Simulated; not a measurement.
# Tl2HgGeSe4, PBEsol: a self-consistent calculation at fixed positions

Program: an electronic-structure code (development build), plane waves with its own PAW datasets. The cell is a slab in vacuum. It was generated, and needn't be a real material.

## Input

Lengths are in Å, energies in eV and positions fractional. Keys for the starting density, mixing and convergence are left out.

```yaml
crystal:
  lattice:
    - [6.49675, 0.0, 0.0]
    - [0.076483, -11.11697, 0.0]
    - [0.0, 0.0, 19.33738252]
  atoms:
    - { symbol: Tl, position: [0.345517, 0.688384, 0.51097406] }
    - { symbol: Tl, position: [0.346533, 0.199315, 0.51393785] }
    - { symbol: Hg, position: [0.974837, 0.44687, 0.44139364] }
    - { symbol: Ge, position: [0.965578, 0.938335, 0.44125724] }
    - { symbol: Se, position: [0.11871, 0.947763, 0.55874277] }
    - { symbol: Se, position: [0.845944, 0.629695, 0.52322727] }
    - { symbol: Se, position: [0.60055, 0.95356, 0.45788446] }
    - { symbol: Se, position: [0.839307, 0.265673, 0.52005542] }
kpoints:
  mp_grid: { grid: [3, 2, 1], shift: [0.0, 0.0, 0.0] }
magnetization:
  spin_polarized: false
scf:
  occupations: { method: fermi_dirac }
hamiltonian:
  pseudopotentials: { kind: paw }
  xc: pbesol
basis:
  ecutwfc: 420
efield:
  axis: 3
  dipole_correction: true
```

## Result

- Free energy: -62205.6970 eV per cell, -7775.7121 eV per atom (its zero depends on the PAW datasets)
- Energy extrapolated to zero smearing: -62205.5476 eV per cell
- Valence electrons: 124
- k-points at the start of the run: 4
- Spin: not polarised

Electrons near each atom are the smooth valence density's integral over a sphere (radii in Å: Tl 1.40, Hg 1.40, Ge 1.40, Se 1.40). The spheres may overlap, only waves up to 11 Å⁻¹ are summed, and the values aren't ionic charges.

| Atom | Electrons |
|---|---|
| Tl 1 | 11.10 |
| Tl 2 | 11.10 |
| Hg 3 | 18.46 |
| Ge 4 | 12.63 |
| Se 5 | 14.78 |
| Se 6 | 14.70 |
| Se 7 | 14.82 |
| Se 8 | 14.70 |

Long-wave Fourier components of the smooth valence density, as its integral over the cell times exp(-iG·r), in electrons:

| h k l | d, Å | Re | Im |
|---|---|---|---|
| 0 0 1 | 19.337 | -118 | -4.17 |
| 0 1 0 | 11.117 | 11.0 | 3.86 |
| 0 0 2 | 9.669 | 102 | 7.07 |
| 0 1 1 | 9.638 | -10.4 | -1.82 |
| 0 1 -1 | 9.638 | -9.42 | -5.03 |
| 0 1 2 | 7.295 | 7.56 | -0.24 |
| 0 1 -2 | 7.295 | 6.04 | 4.68 |
| 1 0 0 | 6.497 | 32.5 | 10.8 |
| 0 0 3 | 6.446 | -78.7 | -7.82 |
| 1 0 1 | 6.158 | -23.9 | -13.0 |
| 1 0 -1 | 6.158 | -35.7 | -8.11 |
| 1 1 0 | 5.626 | -8.18 | -12.4 |
| 1 -1 0 | 5.592 | -15.9 | -7.41 |
| 0 1 3 | 5.576 | -3.01 | 1.54 |

This state isn't known to be the ground state.
